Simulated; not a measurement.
# Cs2Se2F2, a composed functional: a self-consistent calculation at fixed positions

Program: an electronic-structure code (development build), plane waves with its own PAW datasets. The cell is a known structure type with other elements put in, at an estimated volume. It was generated, and needn't be a real material.

## Input

Lengths are in Å, energies in eV and positions fractional. Keys for the starting density, mixing and convergence are left out.

```yaml
crystal:
  lattice:
    - [4.79389, 0.0, 0.0]
    - [0.0, 4.79389, 0.0]
    - [0.0, 0.0, 7.769176]
  atoms:
    - { symbol: Cs, position: [0.25, 0.25, 0.65] }
    - { symbol: Cs, position: [0.75, 0.75, 0.35] }
    - { symbol: Se, position: [0.25, 0.25, 0.21] }
    - { symbol: Se, position: [0.75, 0.75, 0.79] }
    - { symbol: F, position: [0.75, 0.25, 0.0] }
    - { symbol: F, position: [0.25, 0.75, 0.0] }
kpoints:
  mp_grid: { grid: [4, 4, 3], shift: [0.5, 0.5, 0.5] }
magnetization:
  spin_polarized: false
scf:
  occupations: { method: fermi_dirac }
  lower_state_search: "off"
hamiltonian:
  pseudopotentials: { kind: paw }
  xc: { exchange: { rpw86: 0.48, b88: 0.52 }, correlation: pbe }
basis:
  ecutwfc: 420
```

## Result

- Free energy: -24022.8203 eV per cell, -4003.8034 eV per atom (its zero depends on the PAW datasets)
- Energy extrapolated to zero smearing: -24022.5965 eV per cell
- Valence electrons: 64
- k-points at the start of the run: 6
- Spin: not polarised

Electrons near each atom are the smooth valence density's integral over a sphere (radii in Å: Cs 1.40, Se 1.40, F 0.96). The spheres may overlap, only waves up to 11 Å⁻¹ are summed, and the values aren't ionic charges.

| Atom | Electrons |
|---|---|
| Cs 1 | 6.67 |
| Cs 2 | 6.67 |
| Se 3 | 14.57 |
| Se 4 | 14.57 |
| F 5 | 6.50 |
| F 6 | 6.50 |

Long-wave Fourier components of the smooth valence density, as its integral over the cell times exp(-iG·r), in electrons:

| h k l | d, Å | Re | Im |
|---|---|---|---|
| 0 0 1 | 7.769 | 12.6 | 0.00 |
| 0 1 1 | 4.080 | -17.0 | 0.00 |
| 0 1 -1 | 4.080 | 17.0 | 0.00 |
| 1 0 1 | 4.080 | -17.0 | 0.00 |
| 1 0 -1 | 4.080 | 17.0 | 0.00 |
| 0 0 2 | 3.885 | -12.4 | 0.00 |
| 1 1 0 | 3.390 | -19.1 | 0.00 |
| 1 -1 0 | 3.390 | 19.1 | 0.00 |
| 1 1 1 | 3.107 | 9.61 | 0.00 |
| 1 1 -1 | 3.107 | 9.61 | 0.00 |
| 1 -1 1 | 3.107 | -9.61 | 0.00 |
| 1 -1 -1 | 3.107 | -9.61 | 0.00 |
| 0 1 2 | 3.018 | -16.0 | 0.00 |
| 0 1 -2 | 3.018 | 16.0 | 0.00 |

This state isn't known to be the ground state.
